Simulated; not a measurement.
# Cs2InCl6Ag, a composed functional: a self-consistent calculation at fixed positions

Program: an electronic-structure code (development build), plane waves with its own PAW datasets. The cell is a crystal's, with a point defect. It was generated, and needn't be a real material.

## Input

Lengths are in Å, energies in eV and positions fractional. Keys for the starting density, mixing and convergence are left out.

```yaml
crystal:
  lattice:
    - [-0.000341, 5.207329, 5.200422]
    - [5.201574, 0.001078, 5.199002]
    - [5.203966, 5.208302, -0.001313]
  atoms:
    - { symbol: Cs, position: [0.249496, 0.245253, 0.264161] }
    - { symbol: Cs, position: [0.722437, 0.762226, 0.752451] }
    - { symbol: In, position: [0.994169, 0.992055, 0.996508] }
    - { symbol: Cl, position: [0.488803, 0.482295, 0.4974] }
    - { symbol: Cl, position: [0.74458, 0.253378, 0.237152] }
    - { symbol: Ag, position: [0.244849, 0.723066, 0.248868] }
    - { symbol: Cl, position: [0.245385, 0.773653, 0.75111] }
    - { symbol: Cl, position: [0.785663, 0.250908, 0.741971] }
    - { symbol: Cl, position: [0.241528, 0.224049, 0.777442] }
    - { symbol: Cl, position: [0.779088, 0.744843, 0.207685] }
kpoints:
  mp_grid: { grid: [2, 2, 2], shift: [0, 0, 0] }
magnetization:
  spin_polarized: false
scf:
  occupations: { method: methfessel_paxton, width: 0.0215 }
hamiltonian:
  pseudopotentials: { kind: paw }
  xc:
    exchange: pbe
    correlation: pbe
    exx: [{ coeff: 0.204, omega: 0.827 }, { coeff: 0.033 }]
basis:
  ecutwfc: 420
```

## Result

The hybrid ran on the mesh above. Its free energy and density were then corrected to a 3×3×3 mesh, by adding the change that a PBE run showed between the two meshes.

- Free energy: -31031.1517 eV per cell, -3103.1152 eV per atom (its zero depends on the PAW datasets)
- Valence electrons: 92
- k-points at the start of the run: 8
- Spin: not polarised

Electrons near each atom are the smooth valence density's integral over a sphere (radii in Å: Cs 1.40, In 1.40, Cl 1.28, Ag 1.40). The spheres may overlap, only waves up to 11 Å⁻¹ are summed, and the values aren't ionic charges.

| Atom | Electrons |
|---|---|
| Cs 1 | 6.69 |
| Cs 2 | 6.68 |
| In 3 | 11.63 |
| Cl 4 | 6.16 |
| Cl 5 | 6.20 |
| Ag 6 | 17.92 |
| Cl 7 | 6.24 |
| Cl 8 | 6.26 |
| Cl 9 | 6.22 |
| Cl 10 | 6.23 |

Long-wave Fourier components of the smooth valence density, as its integral over the cell times exp(-iG·r), in electrons:

| h k l | d, Å | Re | Im |
|---|---|---|---|
| 0 0 1 | 6.010 | 7.51 | -10.5 |
| 1 0 0 | 6.009 | 7.18 | -11.2 |
| 1 1 1 | 6.008 | 11.4 | -10.6 |
| 0 1 0 | 6.007 | 4.41 | 10.5 |
| 1 0 1 | 5.207 | 4.88 | 1.53 |
| 0 1 1 | 5.203 | 25.5 | 7.60 |
| 1 1 0 | 5.200 | 25.6 | 2.12 |
| 1 1 2 | 3.681 | 2.60 | 0.13 |
| 1 -1 0 | 3.680 | 2.75 | 1.10 |
| 2 1 1 | 3.680 | 3.07 | 1.62 |
| 0 1 -1 | 3.680 | 3.15 | -2.69 |
| 1 0 -1 | 3.679 | 22.8 | 1.68 |
| 1 2 1 | 3.677 | 21.3 | 6.34 |
| 1 0 2 | 3.140 | 7.03 | 9.47 |

This state isn't known to be the ground state.
